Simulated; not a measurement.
# Ru4Sn2Mo4, r2SCAN: a self-consistent calculation at fixed positions

Program: an electronic-structure code (development build), plane waves with its own PAW datasets. The cell is a known structure type with other elements put in, at an estimated volume. It was generated, and needn't be a real material.

## Input

Lengths are in Å, energies in eV and positions fractional. Keys for the starting density, mixing and convergence are left out.

```yaml
crystal:
  lattice:
    - [7.18371806, 0.0, 0.0]
    - [0.0, 7.18371806, 0.0]
    - [0.0, 0.0, 3.47143367]
  atoms:
    - { symbol: Ru, position: [0.374, 0.874, 0.0] }
    - { symbol: Ru, position: [0.126, 0.374, 0.0] }
    - { symbol: Ru, position: [0.626, 0.126, 0.0] }
    - { symbol: Ru, position: [0.874, 0.626, 0.0] }
    - { symbol: Sn, position: [0.0, 0.0, 0.0] }
    - { symbol: Sn, position: [0.5, 0.5, 0.0] }
    - { symbol: Mo, position: [0.169, 0.669, 0.5] }
    - { symbol: Mo, position: [0.331, 0.169, 0.5] }
    - { symbol: Mo, position: [0.831, 0.331, 0.5] }
    - { symbol: Mo, position: [0.669, 0.831, 0.5] }
kpoints:
  mp_grid: { grid: [3, 3, 5], shift: [0.5, 0.5, 0.5] }
magnetization:
  spin_polarized: false
scf:
  occupations: { method: fermi_dirac }
  lower_state_search: "off"
hamiltonian:
  pseudopotentials: { kind: paw }
  xc: r2scan
basis:
  ecutwfc: 500
```

## Result

- Free energy: -55505.5695 eV per cell, -5550.5570 eV per atom (its zero depends on the PAW datasets)
- Energy extrapolated to zero smearing: -55505.3927 eV per cell
- Valence electrons: 148
- k-points at the start of the run: 9
- Spin: not polarised

Electrons near each atom are the smooth valence density's integral over a sphere (radii in Å: Ru 1.40, Sn 1.40, Mo 1.40). The spheres may overlap, only waves up to 11 Å⁻¹ are summed, and the values aren't ionic charges.

| Atom | Electrons |
|---|---|
| Ru 1 | 15.31 |
| Ru 2 | 15.31 |
| Ru 3 | 15.31 |
| Ru 4 | 15.31 |
| Sn 5 | 12.29 |
| Sn 6 | 12.29 |
| Mo 7 | 12.46 |
| Mo 8 | 12.46 |
| Mo 9 | 12.46 |
| Mo 10 | 12.46 |

Long-wave Fourier components of the smooth valence density, as its integral over the cell times exp(-iG·r), in electrons:

| h k l | d, Å | Re | Im |
|---|---|---|---|
| 1 1 0 | 5.080 | -14.4 | 0.00 |
| 1 -1 0 | 5.080 | -14.4 | 0.00 |
| 0 2 0 | 3.592 | -0.83 | 0.00 |
| 2 0 0 | 3.592 | -0.83 | 0.00 |
| 0 0 1 | 3.471 | 26.7 | 0.00 |
| 1 2 0 | 3.213 | 4.86 | 0.00 |
| 1 -2 0 | 3.213 | -4.86 | 0.00 |
| 2 1 0 | 3.213 | -4.86 | 0.00 |
| 2 -1 0 | 3.213 | 4.86 | 0.00 |
| 1 1 1 | 2.866 | 4.31 | 0.00 |
| 1 1 -1 | 2.866 | 4.31 | 0.00 |
| 1 -1 1 | 2.866 | 4.31 | 0.00 |
| 1 -1 -1 | 2.866 | 4.31 | 0.00 |
| 2 2 0 | 2.540 | 20.6 | 0.00 |

This state isn't known to be the ground state.
